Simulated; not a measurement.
# AgMgAs, PBE: a self-consistent calculation at fixed positions

Program: an electronic-structure code (development build), plane waves with its own PAW datasets. The cell matches entry 1509198 of the Crystallography Open Database, at 1.024 times its volume per atom.

## Input

Lengths are in Å, energies in eV and positions fractional. Keys for the starting density, mixing and convergence are left out.

```yaml
crystal:
  lattice:
    - [0.0, 3.144661, 3.144661]
    - [3.144661, 0.0, 3.144661]
    - [3.144661, 3.144661, 0.0]
  atoms:
    - { symbol: Ag, position: [0.25, 0.25, 0.25] }
    - { symbol: Mg, position: [0.0, 0.0, 0.0] }
    - { symbol: As, position: [0.5, 0.5, 0.5] }
kpoints:
  mp_grid: { grid: [5, 5, 5], shift: [0.0, 0.0, 0.0] }
magnetization:
  spin_polarized: false
scf:
  occupations: { method: fermi_dirac }
  lower_state_search: "off"
hamiltonian:
  pseudopotentials: { kind: paw }
  xc: pbe
basis:
  ecutwfc: 420
```

## Result

- Free energy: -14371.1079 eV per cell, -4790.3693 eV per atom (its zero depends on the PAW datasets)
- Energy extrapolated to zero smearing: -14371.0978 eV per cell
- Valence electrons: 44
- k-points at the start of the run: 10
- Spin: not polarised

Electrons near each atom are the smooth valence density's integral over a sphere (radii in Å: Ag 1.40, Mg 1.40, As 1.40). The spheres may overlap, only waves up to 11 Å⁻¹ are summed, and the values aren't ionic charges.

| Atom | Electrons |
|---|---|
| Ag 1 | 18.23 |
| Mg 2 | 8.91 |
| As 3 | 14.03 |

Long-wave Fourier components of the smooth valence density, as its integral over the cell times exp(-iG·r), in electrons:

| h k l | d, Å | Re | Im |
|---|---|---|---|
| 0 0 1 | 3.631 | -3.64 | -14.2 |
| 0 1 0 | 3.631 | -3.64 | -14.2 |
| 1 0 0 | 3.631 | -3.64 | -14.2 |
| 1 1 1 | 3.631 | -3.64 | 14.2 |
| 0 1 1 | 3.145 | 4.51 | 0.00 |
| 1 0 1 | 3.145 | 4.51 | 0.00 |
| 1 1 0 | 3.145 | 4.51 | 0.00 |
| 0 1 -1 | 2.224 | 23.5 | 0.00 |
| 1 0 -1 | 2.224 | 23.5 | 0.00 |
| 1 1 2 | 2.224 | 23.5 | 0.00 |
| 1 2 1 | 2.224 | 23.5 | 0.00 |
| 1 -1 0 | 2.224 | 23.5 | 0.00 |
| 2 1 1 | 2.224 | 23.5 | 0.00 |
| 0 1 2 | 1.896 | -1.16 | 7.66 |

This state isn't known to be the ground state.
